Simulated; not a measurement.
# Ni2Cd2Cu2O8, PBE +U: a self-consistent calculation at fixed positions

Program: an electronic-structure code (development build), plane waves with its own PAW datasets. The cell is a known structure type with other elements put in, at an estimated volume. It was generated, and needn't be a real material.

## Input

Lengths are in Å, energies in eV and positions fractional. Keys for the starting density, mixing and convergence are left out.

```yaml
crystal:
  lattice:
    - [2.9595842, 4.53086878, 0.0]
    - [2.9595842, -4.53086878, 0.0]
    - [0.0, 0.0, -6.63261227]
  atoms:
    - { symbol: Ni, position: [0.3608, 0.6392, 0.25] }
    - { symbol: Ni, position: [0.6392, 0.3608, 0.75] }
    - { symbol: Cd, position: [0.0, 0.0, 0.5] }
    - { symbol: Cd, position: [0.0, 0.0, 0.0] }
    - { symbol: Cu, position: [0.6874, 0.3126, 0.25] }
    - { symbol: Cu, position: [0.3126, 0.6874, 0.75] }
    - { symbol: O, position: [0.7133, 0.7639, 0.25] }
    - { symbol: O, position: [0.2867, 0.2361, 0.75] }
    - { symbol: O, position: [0.7639, 0.7133, 0.75] }
    - { symbol: O, position: [0.2361, 0.2867, 0.25] }
    - { symbol: O, position: [0.2533, 0.7467, 0.4577] }
    - { symbol: O, position: [0.7467, 0.2533, 0.9577] }
    - { symbol: O, position: [0.7467, 0.2533, 0.5423] }
    - { symbol: O, position: [0.2533, 0.7467, 0.0423] }
kpoints:
  mp_grid: { grid: [4, 4, 3], shift: [0.0, 0.0, 0.5] }
magnetization:
  spin_polarized: true
scf:
  occupations: { method: fermi_dirac, width: 0.0761 }
hamiltonian:
  pseudopotentials: { kind: paw }
  xc: pbe
  hubbard:
    projectors: atomic
    sites:
      - { species: Cu, l: d, u_eff: 1.77 }
      - { species: Ni, l: d, u_eff: 4.85 }
basis:
  ecutwfc: 420
```

## Result

- Free energy: -45958.6497 eV per cell, -3282.7607 eV per atom (its zero depends on the PAW datasets)
- Energy extrapolated to zero smearing: -45958.5767 eV per cell
- Valence electrons: 162
- k-points at the start of the run: 14
- Spin: collinear
- Total spin moment of the cell: about 2.4 μB

Electrons near each atom are the smooth valence density's integral over a sphere (radii in Å: Ni 1.38, Cd 1.40, Cu 1.40, O 0.95). The spheres may overlap, only waves up to 11 Å⁻¹ are summed, and the values aren't ionic charges. The spin moments are the program's own, from other spheres that don't overlap.

| Atom | Electrons | Spin moment, μB |
|---|---|---|
| Ni 1 | 19.72 | 1.16 |
| Ni 2 | 19.72 | 1.16 |
| Cd 3 | 18.73 | 0.00 |
| Cd 4 | 18.73 | 0.00 |
| Cu 5 | 18.27 | -0.28 |
| Cu 6 | 18.27 | -0.28 |
| O 7 | 5.60 | 0.02 |
| O 8 | 5.60 | 0.02 |
| O 9 | 5.60 | 0.02 |
| O 10 | 5.60 | 0.02 |
| O 11 | 5.64 | 0.03 |
| O 12 | 5.64 | 0.03 |
| O 13 | 5.64 | 0.03 |
| O 14 | 5.64 | 0.03 |

Long-wave Fourier components of the smooth valence density, as its integral over the cell times exp(-iG·r), in electrons:

| h k l | d, Å | Re | Im |
|---|---|---|---|
| 0 1 0 | 4.956 | -1.45 | 0.00 |
| 1 0 0 | 4.956 | -1.45 | 0.00 |
| 1 -1 0 | 4.531 | 2.82 | 0.00 |
| 0 1 1 | 3.970 | -1.15 | 0.00 |
| 0 1 -1 | 3.970 | 1.15 | 0.00 |
| 1 0 1 | 3.970 | 1.15 | 0.00 |
| 1 0 -1 | 3.970 | -1.15 | 0.00 |
| 1 -1 1 | 3.741 | 12.9 | 0.00 |
| 1 -1 -1 | 3.741 | -12.9 | 0.00 |
| 0 0 2 | 3.316 | -32.0 | 0.00 |
| 1 1 0 | 2.960 | 81.8 | 0.00 |
| 0 1 2 | 2.756 | 53.4 | 0.00 |
| 0 1 -2 | 2.756 | 53.4 | 0.00 |
| 1 0 2 | 2.756 | 53.4 | 0.00 |

This state isn't known to be the ground state.
